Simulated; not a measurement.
# NaWO3, PBE with spin-orbit coupling: a self-consistent calculation at fixed positions

Program: an electronic-structure code (development build), plane waves with its own PAW datasets. The cell is strained, with displaced atoms. It was generated, and needn't be a real material.

## Input

Lengths are in Å, energies in eV and positions fractional. Keys for the starting density, mixing and convergence are left out.

```yaml
crystal:
  lattice:
    - [3.889576, -0.001998, -0.005563]
    - [-0.001998, 3.8803, -0.00853]
    - [-0.005563, -0.00853, 3.878782]
  atoms:
    - { symbol: Na, position: [0.950266, 0.963838, 0.040456] }
    - { symbol: W, position: [0.505249, 0.548258, 0.510134] }
    - { symbol: O, position: [0.519092, 0.559243, 0.970571] }
    - { symbol: O, position: [0.030367, 0.442581, 0.430899] }
    - { symbol: O, position: [0.481086, 0.024867, 0.496627] }
kpoints:
  mp_grid: { grid: [5, 5, 5], shift: [0.5, 0.5, 0.5] }
magnetization:
  noncollinear: true
  spin_orbit: true
scf:
  occupations: { method: fermi_dirac, width: 0.0413 }
hamiltonian:
  pseudopotentials: { kind: paw_fr }
  xc: pbe
basis:
  ecutwfc: 420
```

## Result

- Free energy: -13600.3250 eV per cell, -2720.0650 eV per atom (its zero depends on the PAW datasets)
- Energy extrapolated to zero smearing: -13600.3224 eV per cell
- Valence electrons: 41
- k-points at the start of the run: 63
- Spin: spinor wavefunctions, with every site's spin moment under 0.01 μB

Electrons near each atom are the smooth valence density's integral over a sphere (radii in Å: Na 1.40, W 1.40, O 0.95). The spheres may overlap, only waves up to 11 Å⁻¹ are summed, and the values aren't ionic charges.

| Atom | Electrons |
|---|---|
| Na 1 | 8.35 |
| W 2 | 13.49 |
| O 3 | 5.86 |
| O 4 | 5.75 |
| O 5 | 5.82 |

Long-wave Fourier components of the smooth valence density, as the integral over the cell of the density times exp(-iG·r), in electrons:

| h k l | d, Å | Re | Im |
|---|---|---|---|
| 1 0 0 | 3.890 | -7.24 | 1.59 |
| 0 1 0 | 3.880 | -6.03 | 3.62 |
| 0 0 1 | 3.879 | -6.71 | -2.60 |
| 1 0 -1 | 2.750 | 8.62 | 7.88 |
| 0 1 -1 | 2.749 | 8.39 | 4.13 |
| 1 -1 0 | 2.748 | 9.03 | 4.46 |
| 1 1 0 | 2.746 | 6.91 | -1.42 |
| 1 0 1 | 2.743 | 8.69 | -1.00 |
| 0 1 1 | 2.737 | 7.06 | 1.82 |
| 1 1 -1 | 2.246 | 8.93 | 2.09 |
| 1 -1 1 | 2.244 | 10.9 | 0.11 |
| 1 -1 -1 | 2.241 | 9.65 | -1.53 |
| 1 1 1 | 2.236 | 10.7 | 4.40 |
| 2 0 0 | 1.945 | 16.4 | 1.68 |

This state isn't known to be the ground state.
